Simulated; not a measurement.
# H2F4In2, ωPBEh: a self-consistent calculation at fixed positions

Program: an electronic-structure code (development build), plane waves with its own PAW datasets. The cell is a known structure type with other elements put in, at an estimated volume. It was generated, and needn't be a real material.

## Input

Lengths are in Å, energies in eV and positions fractional. Keys for the starting density, mixing and convergence are left out.

```yaml
crystal:
  lattice:
    - [5.580142, 0.0, 0.0]
    - [0.0, 4.837538, 0.0]
    - [0.0, 0.0, 3.469024]
  atoms:
    - { symbol: H, position: [0.52, 0.213, 0.0] }
    - { symbol: H, position: [0.02, 0.787, 0.5] }
    - { symbol: F, position: [0.636, 0.018, 0.0] }
    - { symbol: F, position: [0.136, 0.982, 0.5] }
    - { symbol: F, position: [0.362, 0.478, 0.0] }
    - { symbol: F, position: [0.862, 0.522, 0.5] }
    - { symbol: In, position: [0.0, 0.26438, 0.0] }
    - { symbol: In, position: [0.5, 0.73562, 0.5] }
kpoints:
  mp_grid: { grid: [2, 3, 4], shift: [0, 0, 0] }
magnetization:
  spin_polarized: false
scf:
  occupations: { method: fermi_dirac, width: 0.0213 }
hamiltonian:
  pseudopotentials: { kind: paw }
  xc: wpbeh
basis:
  ecutwfc: 420
```

## Result

The hybrid ran on the mesh above. Its free energy and density were then corrected to a 3×4×5 mesh, by adding the change that a PBE run showed between the two meshes.

- Free energy: -14459.6839 eV per cell, -1807.4605 eV per atom (its zero depends on the PAW datasets)
- Valence electrons: 56
- k-points at the start of the run: 12
- Spin: not polarised

Electrons near each atom are the smooth valence density's integral over a sphere (radii in Å: H 0.66, F 0.96, In 1.40). The spheres may overlap, only waves up to 11 Å⁻¹ are summed, and the values aren't ionic charges.

| Atom | Electrons |
|---|---|
| H 1 | 0.64 |
| H 2 | 0.64 |
| F 3 | 6.80 |
| F 4 | 6.80 |
| F 5 | 6.77 |
| F 6 | 6.77 |
| In 7 | 11.55 |
| In 8 | 11.55 |

Long-wave Fourier components of the smooth valence density, as its integral over the cell times exp(-iG·r), in electrons:

| h k l | d, Å | Re | Im |
|---|---|---|---|
| 0 1 0 | 4.838 | -1.53 | 0.00 |
| 1 1 0 | 3.655 | -0.08 | -14.6 |
| 1 -1 0 | 3.655 | 0.08 | 14.6 |
| 1 0 1 | 2.946 | -0.01 | -0.05 |
| 1 0 -1 | 2.946 | -0.01 | -0.05 |
| 0 1 1 | 2.819 | 0.00 | -17.9 |
| 0 1 -1 | 2.819 | 0.00 | -17.9 |
| 2 0 0 | 2.790 | 11.9 | -0.14 |
| 1 1 1 | 2.516 | -1.36 | 14.8 |
| 1 1 -1 | 2.516 | -1.36 | 14.8 |
| 1 -1 1 | 2.516 | -1.36 | 14.8 |
| 1 -1 -1 | 2.516 | -1.36 | 14.8 |
| 0 2 0 | 2.419 | 5.80 | 0.00 |
| 2 1 0 | 2.417 | -0.66 | -18.8 |

This state isn't known to be the ground state.
